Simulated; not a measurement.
# Ni2Nb2B2, PBE: a self-consistent calculation at fixed positions

Program: an electronic-structure code (development build), plane waves with its own PAW datasets. The cell is a crystal's, with a point defect. It was generated, and needn't be a real material.

## Input

Lengths are in Å, energies in eV and positions fractional. Keys for the starting density, mixing and convergence are left out.

```yaml
crystal:
  lattice:
    - [3.269817, 0.034716, -0.016768]
    - [1.56347, -6.735688, -0.061902]
    - [0.015983, -0.024789, -3.110518]
  atoms:
    - { symbol: Ni, position: [0.242246, 0.407464, 0.764667] }
    - { symbol: Nb, position: [0.674331, 0.576199, 0.247612] }
    - { symbol: B, position: [0.454364, 0.089555, 0.81135] }
    - { symbol: B, position: [0.542757, 0.914775, 0.237662] }
    - { symbol: Ni, position: [0.080735, 0.810266, 0.704061] }
    - { symbol: Nb, position: [0.954961, 0.194661, 0.327507] }
kpoints:
  mp_grid: { grid: [6, 3, 6], shift: [0.0, 0.5, 0.0] }
magnetization:
  spin_polarized: false
scf:
  occupations: { method: fermi_dirac }
  lower_state_search: "off"
hamiltonian:
  pseudopotentials: { kind: paw }
  xc: pbe
basis:
  ecutwfc: 420
```

## Result

- Free energy: -21096.2151 eV per cell, -3516.0359 eV per atom (its zero depends on the PAW datasets)
- Energy extrapolated to zero smearing: -21096.1471 eV per cell
- Valence electrons: 68
- k-points at the start of the run: 56
- Spin: not polarised

Electrons near each atom are the smooth valence density's integral over a sphere (radii in Å: Ni 1.38, Nb 1.40, B 1.15). The spheres may overlap, only waves up to 11 Å⁻¹ are summed, and the values aren't ionic charges.

| Atom | Electrons |
|---|---|
| Ni 1 | 18.39 |
| Nb 2 | 11.64 |
| B 3 | 3.12 |
| B 4 | 2.95 |
| Ni 5 | 17.79 |
| Nb 6 | 11.77 |

Long-wave Fourier components of the smooth valence density, as the integral over the cell of the density times exp(-iG·r), in electrons:

| h k l | d, Å | Re | Im |
|---|---|---|---|
| 0 1 0 | 6.751 | -9.66 | 0.95 |
| 0 2 0 | 3.376 | -4.77 | 11.8 |
| 1 0 0 | 3.193 | 13.7 | -12.4 |
| 1 1 0 | 3.162 | 3.87 | 7.04 |
| 0 0 1 | 3.110 | -5.23 | 13.7 |
| 0 1 1 | 2.842 | -8.59 | -4.22 |
| 0 1 -1 | 2.808 | 2.59 | 1.13 |
| 1 -1 0 | 2.672 | 8.50 | 0.75 |
| 1 2 0 | 2.619 | 5.95 | 7.97 |
| 0 2 1 | 2.306 | -18.7 | -3.24 |
| 0 2 -1 | 2.269 | 27.8 | 2.87 |
| 0 3 0 | 2.250 | -13.1 | -9.53 |
| 1 0 1 | 2.235 | 17.0 | 8.36 |
| 1 1 1 | 2.233 | -28.9 | -0.03 |

This state isn't known to be the ground state. Spin polarisation was switched off, and a magnetic state may lie much lower.
